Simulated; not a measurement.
# O2Ho2Se, a composed functional: a self-consistent calculation at fixed positions

Program: an electronic-structure code (development build), plane waves with its own PAW datasets. The cell matches entry 2310836 of the Crystallography Open Database, at 1.006 times its volume per atom.

## Input

Lengths are in Å, energies in eV and positions fractional. Keys for the starting density, mixing and convergence are left out.

```yaml
crystal:
  lattice:
    - [3.814025, 0.0, 0.0]
    - [-1.907012, 3.303044, 0.0]
    - [0.0, 0.0, 6.778485]
  atoms:
    - { symbol: O, position: [0.3333, 0.6667, 0.62] }
    - { symbol: O, position: [0.6667, 0.3333, 0.38] }
    - { symbol: Ho, position: [0.3333, 0.6667, 0.29] }
    - { symbol: Ho, position: [0.6667, 0.3333, 0.71] }
    - { symbol: Se, position: [0.0, 0.0, 0.0] }
kpoints:
  mp_grid: { grid: [5, 5, 3], shift: [0.0, 0.0, 0.5] }
magnetization:
  spin_polarized: false
scf:
  occupations: { method: fermi_dirac }
  lower_state_search: standard
hamiltonian:
  pseudopotentials: { kind: paw }
  xc: { exchange: r2scan, correlation: pbe }
basis:
  ecutwfc: 500
```

## Result

- Free energy: -29277.7492 eV per cell, -5855.5498 eV per atom (its zero depends on the PAW datasets)
- Energy extrapolated to zero smearing: -29277.4142 eV per cell
- Valence electrons: 70
- k-points at the start of the run: 24
- Spin: not polarised

Electrons near each atom are the smooth valence density's integral over a sphere (radii in Å: O 0.95, Ho 1.40, Se 1.40). The spheres may overlap, only waves up to 11 Å⁻¹ are summed, and the values aren't ionic charges.

| Atom | Electrons |
|---|---|
| O 1 | 5.76 |
| O 2 | 5.76 |
| Ho 3 | 18.93 |
| Ho 4 | 18.93 |
| Se 5 | 15.26 |

Long-wave Fourier components of the smooth valence density, as its integral over the cell times exp(-iG·r), in electrons:

| h k l | d, Å | Re | Im |
|---|---|---|---|
| 0 0 1 | 6.779 | -2.93 | 0.00 |
| 0 0 2 | 3.389 | -13.0 | 0.00 |
| 1 0 0 | 3.303 | -7.60 | 0.00 |
| 0 1 0 | 3.303 | -7.60 | 0.00 |
| 1 -1 0 | 3.303 | -7.63 | 0.00 |
| 0 1 1 | 2.969 | 34.6 | 0.00 |
| 0 1 -1 | 2.969 | 0.54 | 0.00 |
| 1 0 1 | 2.969 | 0.54 | 0.00 |
| 1 0 -1 | 2.969 | 34.6 | 0.00 |
| 1 -1 1 | 2.969 | 34.6 | 0.00 |
| 1 -1 -1 | 2.969 | 0.56 | 0.00 |
| 1 0 2 | 2.365 | 21.4 | 0.00 |
| 1 0 -2 | 2.365 | 15.8 | 0.00 |
| 0 1 2 | 2.365 | 15.8 | 0.00 |

This state isn't known to be the ground state.
